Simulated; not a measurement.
# Sb2Na2Ti2O, a composed functional: a self-consistent calculation at fixed positions

Program: an electronic-structure code (development build), plane waves with its own PAW datasets. The cell is strained, with displaced atoms. It was generated, and needn't be a real material.

## Input

Lengths are in Å, energies in eV and positions fractional. Keys for the starting density, mixing and convergence are left out.

```yaml
crystal:
  lattice:
    - [0.000234, 4.180128, -0.000341]
    - [4.179993, 0.000234, 0.000571]
    - [2.088976, 2.090861, -8.330739]
  atoms:
    - { symbol: Sb, position: [0.111089, 0.156881, 0.747602] }
    - { symbol: Sb, position: [0.839108, 0.880617, 0.24285] }
    - { symbol: Na, position: [0.327145, 0.306587, 0.372246] }
    - { symbol: Na, position: [0.695334, 0.699468, 0.623333] }
    - { symbol: Ti, position: [0.473372, 0.014694, 0.997407] }
    - { symbol: Ti, position: [0.959318, 0.517847, 0.02228] }
    - { symbol: O, position: [0.495863, 0.532314, 0.988877] }
kpoints:
  mp_grid: { grid: [5, 5, 2], shift: [0.5, 0.5, 0.5] }
magnetization:
  spin_polarized: true
scf:
  occupations: { method: fermi_dirac }
hamiltonian:
  pseudopotentials: { kind: paw }
  xc: { exchange: { rpbe: 0.86, b88: 0.14 }, correlation: pbesol }
basis:
  ecutwfc: 420
```

## Result

- Free energy: -21581.8676 eV per cell, -3083.1239 eV per atom (its zero depends on the PAW datasets)
- Energy extrapolated to zero smearing: -21581.8038 eV per cell
- Valence electrons: 78
- k-points at the start of the run: 25
- Spin: collinear, with every site's spin moment under 0.01 μB

Electrons near each atom are the smooth valence density's integral over a sphere (radii in Å: Sb 1.40, Na 1.40, Ti 1.40, O 0.95). The spheres may overlap, only waves up to 11 Å⁻¹ are summed, and the values aren't ionic charges.

| Atom | Electrons |
|---|---|
| Sb 1 | 13.22 |
| Sb 2 | 13.33 |
| Na 3 | 8.30 |
| Na 4 | 8.30 |
| Ti 5 | 10.97 |
| Ti 6 | 11.00 |
| O 7 | 5.70 |

Long-wave Fourier components of the smooth valence density, as its integral over the cell times exp(-iG·r), in electrons:

| h k l | d, Å | Re | Im |
|---|---|---|---|
| 0 0 1 | 8.331 | 16.3 | -1.09 |
| 0 0 2 | 4.165 | 0.17 | -2.83 |
| 1 0 1 | 4.055 | 6.24 | 2.34 |
| 0 1 0 | 4.055 | 4.35 | -0.36 |
| 1 0 0 | 4.054 | 3.15 | 3.35 |
| 0 1 1 | 4.054 | 5.77 | 0.76 |
| 0 1 -1 | 3.340 | -6.55 | 1.98 |
| 1 0 2 | 3.340 | -3.79 | -5.77 |
| 1 0 -1 | 3.340 | -6.69 | -0.82 |
| 0 1 2 | 3.339 | -3.08 | 3.66 |
| 1 1 1 | 2.956 | 20.6 | -0.96 |
| 1 -1 0 | 2.956 | 20.8 | 0.66 |
| 1 1 0 | 2.786 | -21.3 | -1.49 |
| 1 -1 1 | 2.786 | -18.9 | -1.82 |

This state isn't known to be the ground state.
